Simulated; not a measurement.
# AlH2Fe2, PBE0: a self-consistent calculation at fixed positions

Program: an electronic-structure code (development build), plane waves with its own PAW datasets. The cell is a known structure type with other elements put in, at an estimated volume. It was generated, and needn't be a real material.

## Input

Lengths are in Å, energies in eV and positions fractional. Keys for the starting density, mixing and convergence are left out.

```yaml
crystal:
  lattice:
    - [2.889891, 0.0, 0.0]
    - [1.444945, -5.46044, 0.0]
    - [0.0, 0.0, -2.842434]
  atoms:
    - { symbol: Al, position: [0.0, 0.0, 0.0] }
    - { symbol: H, position: [0.22, 0.56, 0.0] }
    - { symbol: H, position: [0.78, 0.44, 0.0] }
    - { symbol: Fe, position: [0.352, 0.296, 0.5] }
    - { symbol: Fe, position: [0.648, 0.704, 0.5] }
kpoints:
  mp_grid: { grid: [5, 2, 5], shift: [0, 0, 0] }
magnetization:
  spin_polarized: false
scf:
  occupations: { method: fermi_dirac }
hamiltonian:
  pseudopotentials: { kind: paw }
  xc: pbe0
basis:
  ecutwfc: 420
```

## Result

The hybrid ran on the mesh above. Its free energy and density were then corrected to a 6×4×6 mesh, by adding the change that a PBE run showed between the two meshes.

- Free energy: -9523.5525 eV per cell, -1904.7105 eV per atom (its zero depends on the PAW datasets)
- Valence electrons: 37
- k-points at the start of the run: 18
- Spin: not polarised

Electrons near each atom are the smooth valence density's integral over a sphere (radii in Å: Al 1.40, H 0.66, Fe 1.40). The spheres may overlap, only waves up to 11 Å⁻¹ are summed, and the values aren't ionic charges.

| Atom | Electrons |
|---|---|
| Al 1 | 2.38 |
| H 2 | 0.54 |
| H 3 | 0.54 |
| Fe 4 | 15.79 |
| Fe 5 | 15.79 |

Long-wave Fourier components of the smooth valence density, as its integral over the cell times exp(-iG·r), in electrons:

| h k l | d, Å | Re | Im |
|---|---|---|---|
| 0 1 0 | 5.460 | -7.85 | 0.00 |
| 0 0 1 | 2.842 | -20.7 | 0.00 |
| 1 0 0 | 2.794 | -12.6 | 0.00 |
| 1 1 0 | 2.794 | -12.6 | 0.00 |
| 0 2 0 | 2.730 | -17.1 | 0.00 |
| 0 1 1 | 2.521 | 5.03 | 0.00 |
| 0 1 -1 | 2.521 | 5.03 | 0.00 |
| 1 -1 0 | 2.263 | 17.1 | 0.00 |
| 1 2 0 | 2.263 | 17.1 | 0.00 |
| 1 0 1 | 1.992 | 9.92 | 0.00 |
| 1 0 -1 | 1.992 | 9.92 | 0.00 |
| 1 1 1 | 1.992 | 9.92 | 0.00 |
| 1 1 -1 | 1.992 | 9.92 | 0.00 |
| 0 2 1 | 1.969 | 14.1 | 0.00 |

This state isn't known to be the ground state.
